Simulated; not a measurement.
# Ir2Sb2S2, r2SCAN: a self-consistent calculation at fixed positions

Program: an electronic-structure code (development build), plane waves with its own PAW datasets. The cell is a known structure type with other elements put in, at an estimated volume. It was generated, and needn't be a real material.

## Input

Lengths are in Å, energies in eV and positions fractional. Keys for the starting density, mixing and convergence are left out.

```yaml
crystal:
  lattice:
    - [4.957315, 0.0, 0.0]
    - [0.0, 5.953254, 0.0]
    - [0.0, 0.0, 3.670427]
  atoms:
    - { symbol: Ir, position: [0.2806, 0.0, 0.0], spin: 1.0 }
    - { symbol: Ir, position: [0.7194, 0.5, 0.5], spin: 1.0 }
    - { symbol: Sb, position: [0.0412, 0.374, 0.0] }
    - { symbol: Sb, position: [0.9588, 0.874, 0.5] }
    - { symbol: S, position: [0.454, 0.6337, 0.0] }
    - { symbol: S, position: [0.546, 0.1337, 0.5] }
kpoints:
  mp_grid: { grid: [4, 3, 5], shift: [0.0, 0.5, 0.5] }
magnetization:
  spin_polarized: true
scf:
  occupations: { method: fermi_dirac, width: 0.1241 }
hamiltonian:
  pseudopotentials: { kind: paw }
  xc: r2scan
basis:
  ecutwfc: 500
```

## Result

- Free energy: -38710.2210 eV per cell, -6451.7035 eV per atom (its zero depends on the PAW datasets)
- Energy extrapolated to zero smearing: -38710.2188 eV per cell
- Valence electrons: 76
- k-points at the start of the run: 18
- Spin: collinear, with every site's spin moment under 0.01 μB

Electrons near each atom are the smooth valence density's integral over a sphere (radii in Å: Ir 1.40, Sb 1.40, S 1.32). The spheres may overlap, only waves up to 11 Å⁻¹ are summed, and the values aren't ionic charges.

| Atom | Electrons |
|---|---|
| Ir 1 | 16.44 |
| Ir 2 | 16.44 |
| Sb 3 | 13.39 |
| Sb 4 | 13.39 |
| S 5 | 5.64 |
| S 6 | 5.64 |

Long-wave Fourier components of the smooth valence density, as the integral over the cell of the density times exp(-iG·r), in electrons:

| h k l | d, Å | Re | Im |
|---|---|---|---|
| 1 0 0 | 4.957 | 9.50 | 0.00 |
| 1 1 0 | 3.809 | -2.33 | -18.7 |
| 1 -1 0 | 3.809 | 2.33 | -18.7 |
| 0 1 1 | 3.124 | 4.24 | -8.95 |
| 0 1 -1 | 3.124 | 4.24 | -8.95 |
| 0 2 0 | 2.977 | 19.1 | 12.5 |
| 1 0 1 | 2.950 | 0.00 | -25.3 |
| 1 0 -1 | 2.950 | 0.00 | -25.3 |
| 1 1 1 | 2.643 | -11.4 | -13.7 |
| 1 1 -1 | 2.643 | -11.4 | -13.7 |
| 1 -1 1 | 2.643 | -11.4 | 13.7 |
| 1 -1 -1 | 2.643 | -11.4 | 13.7 |
| 1 2 0 | 2.552 | -2.86 | 18.4 |
| 1 -2 0 | 2.552 | -2.86 | -18.4 |

This state isn't known to be the ground state.
